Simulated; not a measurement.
# BiPtHo3, a composed functional: a self-consistent calculation at fixed positions

Program: an electronic-structure code (development build), plane waves with its own PAW datasets. The cell is a known structure type with other elements put in, at an estimated volume. It was generated, and needn't be a real material.

## Input

Lengths are in Å, energies in eV and positions fractional. Keys for the starting density, mixing and convergence are left out.

```yaml
crystal:
  lattice:
    - [4.979276, 0.0, 0.0]
    - [0.0, 4.979276, 0.0]
    - [0.0, 0.0, 4.979276]
  atoms:
    - { symbol: Bi, position: [0.0, 0.0, 0.0] }
    - { symbol: Pt, position: [0.5, 0.5, 0.5] }
    - { symbol: Ho, position: [0.5, 0.5, 0.0] }
    - { symbol: Ho, position: [0.0, 0.5, 0.5] }
    - { symbol: Ho, position: [0.5, 0.0, 0.5] }
kpoints:
  mp_grid: { grid: [4, 4, 4], shift: [0.0, 0.0, 0.0] }
magnetization:
  spin_polarized: false
scf:
  occupations: { method: fermi_dirac }
  lower_state_search: "off"
hamiltonian:
  pseudopotentials: { kind: paw }
  xc: { exchange: { rpw86: 0.53, b88: 0.47 }, correlation: pbe }
basis:
  ecutwfc: 420
```

## Result

- Free energy: -59148.6295 eV per cell, -11829.7259 eV per atom (its zero depends on the PAW datasets)
- Energy extrapolated to zero smearing: -59147.7185 eV per cell
- Valence electrons: 96
- k-points at the start of the run: 10
- Spin: not polarised

Electrons near each atom are the smooth valence density's integral over a sphere (radii in Å: Bi 1.40, Pt 1.40, Ho 1.40). The spheres may overlap, only waves up to 11 Å⁻¹ are summed, and the values aren't ionic charges.

| Atom | Electrons |
|---|---|
| Bi 1 | 12.94 |
| Pt 2 | 17.76 |
| Ho 3 | 19.32 |
| Ho 4 | 19.32 |
| Ho 5 | 19.32 |

Long-wave Fourier components of the smooth valence density, as its integral over the cell times exp(-iG·r), in electrons:

| h k l | d, Å | Re | Im |
|---|---|---|---|
| 0 0 1 | 4.979 | -20.7 | 0.00 |
| 0 1 0 | 4.979 | -20.7 | 0.00 |
| 1 0 0 | 4.979 | -20.7 | 0.00 |
| 0 1 1 | 3.521 | 6.75 | 0.00 |
| 0 1 -1 | 3.521 | 6.75 | 0.00 |
| 1 0 1 | 3.521 | 6.75 | 0.00 |
| 1 0 -1 | 3.521 | 6.75 | 0.00 |
| 1 1 0 | 3.521 | 6.75 | 0.00 |
| 1 -1 0 | 3.521 | 6.75 | 0.00 |
| 1 1 1 | 2.875 | 36.7 | 0.00 |
| 1 1 -1 | 2.875 | 36.7 | 0.00 |
| 1 -1 1 | 2.875 | 36.7 | 0.00 |
| 1 -1 -1 | 2.875 | 36.7 | 0.00 |
| 0 0 2 | 2.490 | 50.5 | 0.00 |

This state isn't known to be the ground state.
